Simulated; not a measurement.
# Li4P2Cu2, a composed functional: a self-consistent calculation at fixed positions

Program: an electronic-structure code (development build), plane waves with its own PAW datasets. The cell is strained, with displaced atoms. It was generated, and needn't be a real material.

## Input

Lengths are in Å, energies in eV and positions fractional. Keys for the starting density, mixing and convergence are left out.

```yaml
crystal:
  lattice:
    - [1.923735, 3.6118, 0.017941]
    - [-1.982055, 3.645471, 0.029585]
    - [-0.022233, 0.052395, 7.484554]
  atoms:
    - { symbol: Li, position: [0.321142, 0.344026, 0.575711] }
    - { symbol: Li, position: [0.684405, 0.670793, 0.424257] }
    - { symbol: Li, position: [0.354229, 0.311708, 0.887896] }
    - { symbol: Li, position: [0.671768, 0.671079, 0.105612] }
    - { symbol: P, position: [0.344747, 0.336235, 0.242678] }
    - { symbol: P, position: [0.664152, 0.650242, 0.755623] }
    - { symbol: Cu, position: [0.013919, 0.978825, 0.22502] }
    - { symbol: Cu, position: [0.992915, 0.985274, 0.779228] }
kpoints:
  mp_grid: { grid: [5, 5, 3], shift: [0.5, 0.5, 0.0] }
magnetization:
  spin_polarized: false
scf:
  occupations: { method: fermi_dirac }
  lower_state_search: "off"
hamiltonian:
  pseudopotentials: { kind: paw }
  xc:
    exchange: { pbe: { weight: 1.0, kappa: 0.63, mu: 0.1519 } }
    correlation: pbe
basis:
  ecutwfc: 420
```

## Result

- Free energy: -15490.5632 eV per cell, -1936.3204 eV per atom (its zero depends on the PAW datasets)
- Energy extrapolated to zero smearing: -15490.5549 eV per cell
- Valence electrons: 60
- k-points at the start of the run: 38
- Spin: not polarised

Electrons near each atom are the smooth valence density's integral over a sphere (radii in Å: Li 1.40, P 1.39, Cu 1.40). The spheres may overlap, only waves up to 11 Å⁻¹ are summed, and the values aren't ionic charges.

| Atom | Electrons |
|---|---|
| Li 1 | 2.89 |
| Li 2 | 2.89 |
| Li 3 | 3.14 |
| Li 4 | 3.10 |
| P 5 | 4.73 |
| P 6 | 4.70 |
| Cu 7 | 18.76 |
| Cu 8 | 18.74 |

Long-wave Fourier components of the smooth valence density, as the integral over the cell of the density times exp(-iG·r), in electrons:

| h k l | d, Å | Re | Im |
|---|---|---|---|
| 0 0 1 | 7.484 | 5.90 | 0.00 |
| 0 0 2 | 3.742 | -31.9 | 0.78 |
| 1 1 0 | 3.628 | 24.6 | 3.05 |
| 0 1 0 | 3.463 | 24.2 | 3.37 |
| 1 0 0 | 3.415 | 24.3 | -0.38 |
| 1 1 1 | 3.282 | 4.39 | 0.38 |
| 1 1 -1 | 3.248 | 6.37 | 0.39 |
| 0 1 1 | 3.157 | 6.36 | 0.32 |
| 0 1 -1 | 3.129 | 4.37 | 0.55 |
| 1 0 1 | 3.109 | 3.12 | -0.11 |
| 1 0 -1 | 3.106 | 6.31 | 0.21 |
| 1 1 2 | 2.623 | -26.9 | -1.79 |
| 1 1 -2 | 2.587 | -24.9 | -2.91 |
| 0 1 2 | 2.556 | -24.5 | -1.69 |

This state isn't known to be the ground state.
